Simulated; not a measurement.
# ScAu, PBE: a self-consistent calculation at fixed positions

Program: an electronic-structure code (development build), plane waves with its own PAW datasets. The cell is a known structure type with other elements put in, then strained and with its atoms displaced. It was generated, and needn't be a real material.

## Input

Lengths are in Å, energies in eV and positions fractional. Keys for the starting density, mixing and convergence are left out.

```yaml
crystal:
  lattice:
    - [3.414208, -0.025387, -0.030564]
    - [-0.025387, 3.331911, 0.006187]
    - [-0.030564, 0.006187, 3.358202]
  atoms:
    - { symbol: Sc, position: [0.475225, 0.498968, 0.470172] }
    - { symbol: Au, position: [0.992987, 0.965556, 0.982338] }
kpoints:
  mp_grid: { grid: [5, 5, 5], shift: [0.5, 0.5, 0.0] }
magnetization:
  spin_polarized: false
scf:
  occupations: { method: fermi_dirac, width: 0.0787 }
  lower_state_search: "off"
hamiltonian:
  pseudopotentials: { kind: paw }
  xc: pbe
basis:
  ecutwfc: 420
```

## Result

- Free energy: -15286.7139 eV per cell, -7643.3570 eV per atom (its zero depends on the PAW datasets)
- Energy extrapolated to zero smearing: -15286.6935 eV per cell
- Valence electrons: 30
- k-points at the start of the run: 63
- Spin: not polarised

Electrons near each atom are the smooth valence density's integral over a sphere (radii in Å: Sc 1.40, Au 1.40). The spheres may overlap, only waves up to 11 Å⁻¹ are summed, and the values aren't ionic charges.

| Atom | Electrons |
|---|---|
| Sc 1 | 9.55 |
| Au 2 | 17.96 |

Long-wave Fourier components of the smooth valence density, as its integral over the cell times exp(-iG·r), in electrons:

| h k l | d, Å | Re | Im |
|---|---|---|---|
| 1 0 0 | 3.413 | 6.10 | -0.52 |
| 0 0 1 | 3.358 | 6.00 | 0.13 |
| 0 1 0 | 3.332 | 5.64 | 2.72 |
| 1 0 -1 | 2.416 | 14.3 | -0.78 |
| 1 -1 0 | 2.402 | 14.1 | -0.83 |
| 1 0 1 | 2.373 | 13.6 | 3.07 |
| 0 1 1 | 2.369 | 13.4 | 3.86 |
| 1 1 0 | 2.366 | 13.6 | 3.13 |
| 0 1 -1 | 2.361 | 13.8 | 0.05 |
| 1 -1 -1 | 1.968 | 2.47 | -1.73 |
| 1 1 -1 | 1.944 | 2.58 | 1.08 |
| 1 -1 1 | 1.940 | 2.85 | -1.70 |
| 1 1 1 | 1.925 | 2.39 | 1.02 |
| 2 0 0 | 1.707 | 8.12 | 1.41 |

This state isn't known to be the ground state.
